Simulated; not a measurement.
# Se2Nd2, revPBE +U with spin-orbit coupling: a self-consistent calculation at fixed positions

Program: an electronic-structure code (development build), plane waves with its own PAW datasets. The cell is strained, with displaced atoms. It was generated, and needn't be a real material.

## Input

Lengths are in Å, energies in eV and positions fractional. Keys for the starting density, mixing and convergence are left out.

```yaml
crystal:
  lattice:
    - [-3.009569, 5.878318, 3.004408]
    - [3.005579, 0.038334, 2.92375]
    - [3.022496, 2.934914, 0.021416]
  atoms:
    - { symbol: Se, position: [0.232348, 0.710677, 0.552919] }
    - { symbol: Se, position: [0.758606, 0.317818, 0.408817] }
    - { symbol: Nd, position: [0.963585, 0.005985, 0.074343], spin: 3, spin_axis: [-0.10929, 0.03857, 0.99326] }
    - { symbol: Nd, position: [0.483323, 0.475668, 0.063554], spin: 3, spin_axis: [-0.10929, 0.03857, 0.99326] }
kpoints:
  mp_grid: { grid: [3, 5, 5], shift: [0.0, 0.0, 0.5] }
magnetization:
  noncollinear: true
  spin_orbit: true
scf:
  occupations: { method: fermi_dirac }
hamiltonian:
  pseudopotentials: { kind: paw_fr }
  xc: revpbe
  hubbard:
    projectors: all-electron-ortho-atomic
    sites: [{ species: Nd, l: f, u_eff: 4.86 }]
basis:
  ecutwfc: 420
```

## Result

- Free energy: -25642.7293 eV per cell, -6410.6823 eV per atom (its zero depends on the PAW datasets)
- Energy extrapolated to zero smearing: -25642.6727 eV per cell
- Valence electrons: 60
- k-points at the start of the run: 75
- Spin: spinor wavefunctions
- Total spin moment of the cell: about (0.9, -0.5, 6.5) μB

Electrons near each atom are the smooth valence density's integral over a sphere (radii in Å: Se 1.40, Nd 1.40). The spheres may overlap, only waves up to 11 Å⁻¹ are summed, and the values aren't ionic charges. The spin moments are the program's own, under a smooth weight round each atom that overlaps its neighbours', so an atom can show some of a neighbour's spin and they needn't add up to the total.

| Atom | Electrons | Spin moment (x, y, z), μB |
|---|---|---|
| Se 1 | 15.21 | 0.00, 0.00, -0.01 |
| Se 2 | 15.39 | 0.00, 0.00, 0.01 |
| Nd 3 | 11.64 | 0.40, -0.28, 2.75 |
| Nd 4 | 11.60 | 0.41, -0.15, 2.99 |

Eigenvalues of the Hubbard occupation matrices (spin and orbital together):

- Nd 3 4f: 0.00 0.00 0.01 0.01 0.01 0.01 0.01 0.01 0.02 0.03 0.07 1.00 1.00 1.00
- Nd 4 4f: 0.00 0.00 0.00 0.00 0.00 0.01 0.01 0.01 0.01 0.01 0.32 1.00 1.00 1.00

Long-wave Fourier components of the smooth valence density, as the integral over the cell of the density times exp(-iG·r), in electrons:

| h k l | d, Å | Re | Im |
|---|---|---|---|
| 1 0 0 | 6.882 | 2.17 | 1.51 |
| 0 1 1 | 3.623 | -3.64 | -2.03 |
| 1 0 1 | 3.526 | 8.72 | 1.75 |
| 0 1 0 | 3.517 | -7.89 | -0.79 |
| 2 0 0 | 3.441 | -9.04 | 3.67 |
| 1 1 1 | 3.438 | -8.74 | -4.59 |
| 0 0 1 | 3.404 | -7.30 | -8.98 |
| 1 -1 0 | 3.378 | -7.86 | -1.07 |
| 1 -1 -1 | 3.015 | 32.6 | 6.64 |
| 1 1 0 | 2.933 | 32.0 | 1.63 |
| 2 0 1 | 2.927 | 32.9 | 2.36 |
| 1 0 -1 | 2.727 | -11.1 | 1.82 |
| 2 1 1 | 2.719 | -1.04 | -0.17 |
| 2 -1 0 | 2.705 | 2.71 | 2.87 |

This state isn't known to be the ground state. An open f shell has many self-consistent states, and a run often ends in a higher one.
